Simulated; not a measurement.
# Ga2MnCo, r2SCAN: a self-consistent calculation at fixed positions

Program: an electronic-structure code (development build), plane waves with its own PAW datasets. The cell is strained, with displaced atoms. It was generated, and needn't be a real material.

## Input

Lengths are in Å, energies in eV and positions fractional. Keys for the starting density, mixing and convergence are left out.

```yaml
crystal:
  lattice:
    - [0.015882, 2.806068, 2.794727]
    - [2.84584, 0.000495, 2.810114]
    - [2.858694, 2.834309, -0.012358]
  atoms:
    - { symbol: Ga, position: [0.302803, 0.218139, 0.245817] }
    - { symbol: Ga, position: [0.754852, 0.733174, 0.786763] }
    - { symbol: Mn, position: [0.515742, 0.479812, 0.503454] }
    - { symbol: Co, position: [0.016223, 0.981378, 0.008284] }
kpoints:
  mp_grid: { grid: [6, 6, 6], shift: [0.0, 0.5, 0.5] }
magnetization:
  spin_polarized: false
scf:
  occupations: { method: cold, width: 0.2241 }
  lower_state_search: "off"
hamiltonian:
  pseudopotentials: { kind: paw }
  xc: r2scan
basis:
  ecutwfc: 500
```

## Result

- Free energy: -16615.3272 eV per cell, -4153.8318 eV per atom (its zero depends on the PAW datasets)
- Energy extrapolated to zero smearing: -16615.3367 eV per cell
- Valence electrons: 58
- k-points at the start of the run: 108
- Spin: not polarised

Electrons near each atom are the smooth valence density's integral over a sphere (radii in Å: Ga 1.40, Mn 1.40, Co 1.39). The spheres may overlap, only waves up to 11 Å⁻¹ are summed, and the values aren't ionic charges.

| Atom | Electrons |
|---|---|
| Ga 1 | 12.73 |
| Ga 2 | 12.72 |
| Mn 3 | 15.11 |
| Co 4 | 17.18 |

Long-wave Fourier components of the smooth valence density, as its integral over the cell times exp(-iG·r), in electrons:

| h k l | d, Å | Re | Im |
|---|---|---|---|
| 0 0 1 | 3.282 | 4.61 | -0.71 |
| 1 1 1 | 3.262 | 1.70 | -0.50 |
| 0 1 0 | 3.262 | 3.08 | 0.28 |
| 1 0 0 | 3.238 | -0.64 | 0.26 |
| 0 1 1 | 2.844 | 4.98 | 0.99 |
| 1 0 1 | 2.820 | 5.23 | 1.86 |
| 1 1 0 | 2.808 | 4.82 | 0.97 |
| 1 1 2 | 2.013 | 30.5 | -4.15 |
| 0 1 -1 | 2.000 | 30.2 | 6.20 |
| 1 2 1 | 2.000 | 30.7 | 2.06 |
| 1 0 -1 | 1.997 | 30.2 | -2.10 |
| 1 -1 0 | 1.992 | 29.3 | -8.17 |
| 2 1 1 | 1.980 | 29.7 | -6.18 |
| 0 1 2 | 1.718 | -1.64 | -0.22 |

This state isn't known to be the ground state.
